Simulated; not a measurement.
# Cl6B2, r2SCAN: a self-consistent calculation at fixed positions

Program: an electronic-structure code (development build), plane waves with its own PAW datasets. The cell is a known structure type with other elements put in, at an estimated volume. It was generated, and needn't be a real material.

## Input

Lengths are in Å, energies in eV and positions fractional. Keys for the starting density, mixing and convergence are left out.

```yaml
crystal:
  lattice:
    - [6.066284, 0.0, 0.0]
    - [-3.033142, 5.253557, 0.0]
    - [0.0, 0.0, 6.499996]
  atoms:
    - { symbol: Cl, position: [0.3333, 0.0, 0.25] }
    - { symbol: Cl, position: [0.3333, 0.3333, 0.75] }
    - { symbol: Cl, position: [0.0, 0.3333, 0.25] }
    - { symbol: Cl, position: [0.6667, 0.0, 0.75] }
    - { symbol: Cl, position: [0.6667, 0.6667, 0.25] }
    - { symbol: Cl, position: [0.0, 0.6667, 0.75] }
    - { symbol: B, position: [0.3333, 0.6667, 0.25] }
    - { symbol: B, position: [0.6666, 0.3333, 0.75] }
kpoints:
  mp_grid: { grid: [4, 4, 3], shift: [0.0, 0.0, 0.5] }
magnetization:
  spin_polarized: false
scf:
  occupations: { method: fermi_dirac, width: 0.0357 }
  lower_state_search: "off"
hamiltonian:
  pseudopotentials: { kind: paw }
  xc: r2scan
basis:
  ecutwfc: 500
```

## Result

- Free energy: -6818.7271 eV per cell, -852.3409 eV per atom (its zero depends on the PAW datasets)
- Energy extrapolated to zero smearing: -6818.7271 eV per cell
- Valence electrons: 48
- k-points at the start of the run: 20
- Spin: not polarised

Electrons near each atom are the smooth valence density's integral over a sphere (radii in Å: Cl 1.28, B 1.15). The spheres may overlap, only waves up to 11 Å⁻¹ are summed, and the values aren't ionic charges.

| Atom | Electrons |
|---|---|
| Cl 1 | 6.13 |
| Cl 2 | 6.13 |
| Cl 3 | 6.13 |
| Cl 4 | 6.13 |
| Cl 5 | 6.13 |
| Cl 6 | 6.13 |
| B 7 | 2.31 |
| B 8 | 2.31 |

Long-wave Fourier components of the smooth valence density, as its integral over the cell times exp(-iG·r), in electrons:

| h k l | d, Å | Re | Im |
|---|---|---|---|
| 0 1 0 | 5.254 | -1.98 | 0.00 |
| 1 0 0 | 5.254 | -1.98 | 0.00 |
| 1 -1 0 | 5.254 | -1.98 | 0.00 |
| 0 1 1 | 4.086 | 2.85 | 0.00 |
| 0 1 -1 | 4.086 | -2.85 | 0.00 |
| 1 0 1 | 4.086 | -2.85 | 0.00 |
| 1 0 -1 | 4.086 | 2.85 | 0.00 |
| 1 -1 1 | 4.086 | 2.85 | 0.00 |
| 1 -1 -1 | 4.086 | -2.85 | 0.00 |
| 0 0 2 | 3.250 | -25.3 | 0.00 |
| 1 1 0 | 3.033 | -8.47 | 0.00 |
| 1 -2 0 | 3.033 | -8.47 | 0.00 |
| 2 -1 0 | 3.033 | -8.47 | 0.00 |
| 0 1 2 | 2.764 | 1.07 | 0.00 |

This state isn't known to be the ground state.
